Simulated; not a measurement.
# Na2TiF6, revPBE0: a self-consistent calculation at fixed positions

Program: an electronic-structure code (development build), plane waves with its own PAW datasets. The cell is a known structure type with other elements put in, at an estimated volume. It was generated, and needn't be a real material.

## Input

Lengths are in Å, energies in eV and positions fractional. Keys for the starting density, mixing and convergence are left out.

```yaml
crystal:
  lattice:
    - [2.685817, 4.65197, 0.0]
    - [-2.685817, 4.65197, 0.0]
    - [0.0, 0.0, 4.367719]
  atoms:
    - { symbol: Na, position: [0.33333, 0.33334, 0.69254] }
    - { symbol: Na, position: [0.66667, 0.66666, 0.30746] }
    - { symbol: Ti, position: [0.0, 0.0, 0.0] }
    - { symbol: F, position: [0.15549, 0.1555, 0.22237] }
    - { symbol: F, position: [0.68901, 0.15549, 0.22237] }
    - { symbol: F, position: [0.1555, 0.68901, 0.22237] }
    - { symbol: F, position: [0.31099, 0.8445, 0.77763] }
    - { symbol: F, position: [0.8445, 0.84451, 0.77763] }
    - { symbol: F, position: [0.84451, 0.31099, 0.77763] }
kpoints:
  mp_grid: { grid: [2, 2, 3], shift: [0, 0, 0] }
magnetization:
  spin_polarized: false
scf:
  occupations: { method: fermi_dirac }
hamiltonian:
  pseudopotentials: { kind: paw }
  xc: revpbe0
basis:
  ecutwfc: 420
```

## Result

The hybrid ran on the mesh above. Its free energy and density were then corrected to a 4×4×4 mesh, by adding the change that a revPBE run showed between the two meshes.

- Free energy: -10344.8361 eV per cell, -1149.4262 eV per atom (its zero depends on the PAW datasets)
- Valence electrons: 72
- k-points at the start of the run: 4
- Spin: not polarised

Electrons near each atom are the smooth valence density's integral over a sphere (radii in Å: Na 1.40, Ti 1.40, F 0.96). The spheres may overlap, only waves up to 11 Å⁻¹ are summed, and the values aren't ionic charges.

| Atom | Electrons |
|---|---|
| Na 1 | 8.12 |
| Na 2 | 8.12 |
| Ti 3 | 14.64 |
| F 4 | 6.85 |
| F 5 | 6.85 |
| F 6 | 6.85 |
| F 7 | 6.85 |
| F 8 | 6.85 |
| F 9 | 6.85 |

Long-wave Fourier components of the smooth valence density, as its integral over the cell times exp(-iG·r), in electrons:

| h k l | d, Å | Re | Im |
|---|---|---|---|
| 0 1 0 | 4.652 | 11.1 | 0.00 |
| 1 0 0 | 4.652 | 11.1 | 0.00 |
| 1 1 0 | 4.652 | 11.1 | 0.00 |
| 0 0 1 | 4.368 | 10.1 | 0.00 |
| 0 1 1 | 3.184 | 14.0 | 0.00 |
| 0 1 -1 | 3.184 | 8.46 | 0.00 |
| 1 0 1 | 3.184 | 14.0 | 0.00 |
| 1 0 -1 | 3.184 | 8.46 | 0.00 |
| 1 1 1 | 3.184 | 8.46 | 0.00 |
| 1 1 -1 | 3.184 | 14.0 | 0.00 |
| 1 2 0 | 2.686 | 9.24 | 0.00 |
| 1 -1 0 | 2.686 | 9.24 | 0.00 |
| 2 1 0 | 2.686 | 9.24 | 0.00 |
| 0 2 0 | 2.326 | -14.0 | 0.00 |

This state isn't known to be the ground state.
